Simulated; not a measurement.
# SeTm, PBE with spin-orbit coupling: a self-consistent calculation at fixed positions

Program: an electronic-structure code (development build), plane waves with its own PAW datasets. The cell is a known structure type with other elements put in, then strained and with its atoms displaced. It was generated, and needn't be a real material.

## Input

Lengths are in Å, energies in eV and positions fractional. Keys for the starting density, mixing and convergence are left out.

```yaml
crystal:
  lattice:
    - [0.035656, 2.827864, 2.791337]
    - [2.861672, -0.003039, 2.830032]
    - [2.858545, 2.863433, 8.8e-05]
  atoms:
    - { symbol: Se, position: [0.471018, 0.50436, 0.477208] }
    - { symbol: Tm, position: [0.963961, 0.917037, 0.1356], spin: 2, spin_axis: [0.7065, 0.70771, 2.0e-05] }
kpoints:
  mp_grid: { grid: [6, 6, 6], shift: [0.0, 0.0, 0.0] }
magnetization:
  noncollinear: true
  spin_orbit: true
scf:
  occupations: { method: fermi_dirac }
hamiltonian:
  pseudopotentials: { kind: paw_fr }
  xc: pbe
basis:
  ecutwfc: 420
```

## Result

- Free energy: -18398.8961 eV per cell, -9199.4481 eV per atom (its zero depends on the PAW datasets)
- Energy extrapolated to zero smearing: -18398.7968 eV per cell
- Valence electrons: 39
- k-points at the start of the run: 216
- Spin: spinor wavefunctions
- Total spin moment of the cell: about (0.5, 0.4, 0.4) μB

Electrons near each atom are the smooth valence density's integral over a sphere (radii in Å: Se 1.40, Tm 1.40). The spheres may overlap, only waves up to 11 Å⁻¹ are summed, and the values aren't ionic charges. The spin moments are the program's own, under a smooth weight round each atom that overlaps its neighbours', so an atom can show some of a neighbour's spin and they needn't add up to the total.

| Atom | Electrons | Spin moment (x, y, z), μB |
|---|---|---|
| Se 1 | 15.39 | 0.00, 0.00, 0.00 |
| Tm 2 | 21.09 | 0.51, 0.45, 0.39 |

Long-wave Fourier components of the smooth valence density, as the integral over the cell of the density times exp(-iG·r), in electrons:

| h k l | d, Å | Re | Im |
|---|---|---|---|
| 0 1 0 | 3.289 | 2.80 | 8.62 |
| 1 1 1 | 3.284 | 5.43 | -5.15 |
| 0 0 1 | 3.284 | -0.54 | -14.2 |
| 1 0 0 | 3.229 | 4.75 | 1.62 |
| 1 0 1 | 2.847 | 22.4 | -5.58 |
| 0 1 1 | 2.842 | 25.0 | -3.76 |
| 1 1 0 | 2.810 | 21.5 | 11.9 |
| 1 1 2 | 2.023 | 13.9 | -6.27 |
| 0 1 -1 | 2.014 | 10.0 | 10.2 |
| 1 2 1 | 2.012 | 18.3 | 6.83 |
| 1 -1 0 | 2.000 | 18.7 | -1.76 |
| 2 1 1 | 1.986 | 18.3 | 4.96 |
| 1 0 -1 | 1.985 | 13.2 | 10.5 |
| 1 0 2 | 1.724 | -4.93 | -12.9 |

This state isn't known to be the ground state. An open f shell has many self-consistent states, and a run often ends in a higher one.
